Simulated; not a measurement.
# Se4Y4F4, r2SCAN: a self-consistent calculation at fixed positions

Program: an electronic-structure code (development build), plane waves with its own PAW datasets. The cell is disordered. It was generated, and needn't be a real material.

## Input

Lengths are in Å, energies in eV and positions fractional. Keys for the starting density, mixing and convergence are left out.

```yaml
crystal:
  lattice:
    - [6.047909, -1.278764, 1.106588]
    - [0.217207, 7.367883, -0.390478]
    - [0.578286, -0.84168, 6.268922]
  atoms:
    - { symbol: Se, position: [0.671593, 0.559608, 0.705149] }
    - { symbol: Se, position: [0.253608, 0.561217, 0.958014] }
    - { symbol: Se, position: [0.816518, 0.291181, 0.852573] }
    - { symbol: Se, position: [0.719843, 0.925796, 0.759166] }
    - { symbol: "Y", position: [0.947737, 0.288086, 0.347657] }
    - { symbol: "Y", position: [0.31947, 0.146773, 0.847424] }
    - { symbol: "Y", position: [0.337265, 0.9665, 0.313747] }
    - { symbol: "Y", position: [0.611156, 0.578516, 0.237691] }
    - { symbol: F, position: [0.756497, 0.95029, 0.09824] }
    - { symbol: F, position: [0.007563, 0.740094, 0.947143] }
    - { symbol: F, position: [0.979867, 0.923767, 0.184576] }
    - { symbol: F, position: [0.174081, 0.631508, 0.460018] }
kpoints:
  mp_grid: { grid: [3, 3, 3], shift: [0.0, 0.5, 0.0] }
magnetization:
  spin_polarized: false
scf:
  occupations: { method: gaussian, width: 0.1903 }
  lower_state_search: "off"
hamiltonian:
  pseudopotentials: { kind: paw }
  xc: r2scan
basis:
  ecutwfc: 500
```

## Result

- Free energy: -40591.7859 eV per cell, -3382.6488 eV per atom (its zero depends on the PAW datasets)
- Energy extrapolated to zero smearing: -40591.7222 eV per cell
- Valence electrons: 136
- k-points at the start of the run: 14
- Spin: not polarised

Electrons near each atom are the smooth valence density's integral over a sphere (radii in Å: Se 1.40, Y 1.40, F 0.96). The spheres may overlap, only waves up to 11 Å⁻¹ are summed, and the values aren't ionic charges.

| Atom | Electrons |
|---|---|
| Se 1 | 14.97 |
| Se 2 | 14.88 |
| Se 3 | 15.03 |
| Se 4 | 14.86 |
| Y 5 | 8.65 |
| Y 6 | 8.72 |
| Y 7 | 8.63 |
| Y 8 | 8.60 |
| F 9 | 6.73 |
| F 10 | 6.69 |
| F 11 | 6.73 |
| F 12 | 6.65 |

Long-wave Fourier components of the smooth valence density, as its integral over the cell times exp(-iG·r), in electrons:

| h k l | d, Å | Re | Im |
|---|---|---|---|
| 0 1 0 | 7.187 | -6.50 | 10.1 |
| 0 0 1 | 6.024 | 24.5 | 17.5 |
| 1 0 0 | 5.954 | 6.01 | 19.7 |
| 0 1 -1 | 4.963 | -3.94 | 9.52 |
| 1 -1 0 | 4.937 | -1.19 | 10.6 |
| 1 0 1 | 4.936 | -16.0 | -8.12 |
| 1 -1 1 | 4.586 | -0.37 | 7.02 |
| 0 1 1 | 4.334 | 6.17 | -8.04 |
| 1 1 0 | 4.299 | 8.24 | 1.33 |
| 1 0 -1 | 3.767 | 25.6 | 8.13 |
| 1 1 1 | 3.694 | 0.92 | 13.8 |
| 0 2 0 | 3.594 | 17.8 | -5.09 |
| 1 -1 -1 | 3.340 | 2.38 | 7.88 |
| 1 1 -1 | 3.332 | 8.61 | 26.7 |

This state isn't known to be the ground state.
